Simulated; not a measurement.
# Sr2Fe2N4, a composed functional: a self-consistent calculation at fixed positions

Program: an electronic-structure code (development build), plane waves with its own PAW datasets. The cell is a known structure type with other elements put in, at an estimated volume. It was generated, and needn't be a real material.

## Input

Lengths are in Å, energies in eV and positions fractional. Keys for the starting density, mixing and convergence are left out.

```yaml
crystal:
  lattice:
    - [4.00402318, 0.0, 0.0]
    - [0.0, 3.67507674, 0.0]
    - [0.0, 0.0, 7.6714709]
  atoms:
    - { symbol: Sr, position: [0.25, 0.75, 0.849] }
    - { symbol: Sr, position: [0.75, 0.25, 0.151] }
    - { symbol: Fe, position: [0.25, 0.75, 0.414] }
    - { symbol: Fe, position: [0.75, 0.25, 0.586] }
    - { symbol: "N", position: [0.25, 0.25, 0.5255] }
    - { symbol: "N", position: [0.75, 0.75, 0.4745] }
    - { symbol: "N", position: [0.25, 0.75, 0.1632] }
    - { symbol: "N", position: [0.75, 0.25, 0.8368] }
kpoints:
  mp_grid: { grid: [5, 5, 3], shift: [0.0, 0.5, 0.0] }
magnetization:
  spin_polarized: false
scf:
  occupations: { method: gaussian, width: 0.0512 }
  lower_state_search: "off"
hamiltonian:
  pseudopotentials: { kind: paw }
  xc: { exchange: { pbe: 0.43, slater: 0.57 }, correlation: lyp }
basis:
  ecutwfc: 420
```

## Result

- Free energy: -17287.2563 eV per cell, -2160.9070 eV per atom (its zero depends on the PAW datasets)
- Energy extrapolated to zero smearing: -17287.2507 eV per cell
- Valence electrons: 72
- k-points at the start of the run: 18
- Spin: not polarised

Electrons near each atom are the smooth valence density's integral over a sphere (radii in Å: Sr 1.40, Fe 1.40, N 1.02). The spheres may overlap, only waves up to 11 Å⁻¹ are summed, and the values aren't ionic charges.

| Atom | Electrons |
|---|---|
| Sr 1 | 8.15 |
| Sr 2 | 8.15 |
| Fe 3 | 16.22 |
| Fe 4 | 16.22 |
| N 5 | 4.72 |
| N 6 | 4.72 |
| N 7 | 4.69 |
| N 8 | 4.69 |

Long-wave Fourier components of the smooth valence density, as its integral over the cell times exp(-iG·r), in electrons:

| h k l | d, Å | Re | Im |
|---|---|---|---|
| 0 0 1 | 7.671 | -20.1 | 0.00 |
| 0 0 2 | 3.836 | 11.8 | 0.00 |
| 1 0 1 | 3.550 | -9.14 | 0.00 |
| 1 0 -1 | 3.550 | 9.14 | 0.00 |
| 0 1 1 | 3.314 | 11.4 | 0.00 |
| 0 1 -1 | 3.314 | -11.4 | 0.00 |
| 1 0 2 | 2.770 | 19.4 | 0.00 |
| 1 0 -2 | 2.770 | -19.4 | 0.00 |
| 1 1 0 | 2.708 | 29.5 | 0.00 |
| 1 -1 0 | 2.708 | -29.5 | 0.00 |
| 0 1 2 | 2.654 | -22.6 | 0.00 |
| 0 1 -2 | 2.654 | 22.6 | 0.00 |
| 0 0 3 | 2.557 | -17.1 | 0.00 |
| 1 1 1 | 2.553 | -4.44 | 0.00 |

This state isn't known to be the ground state.
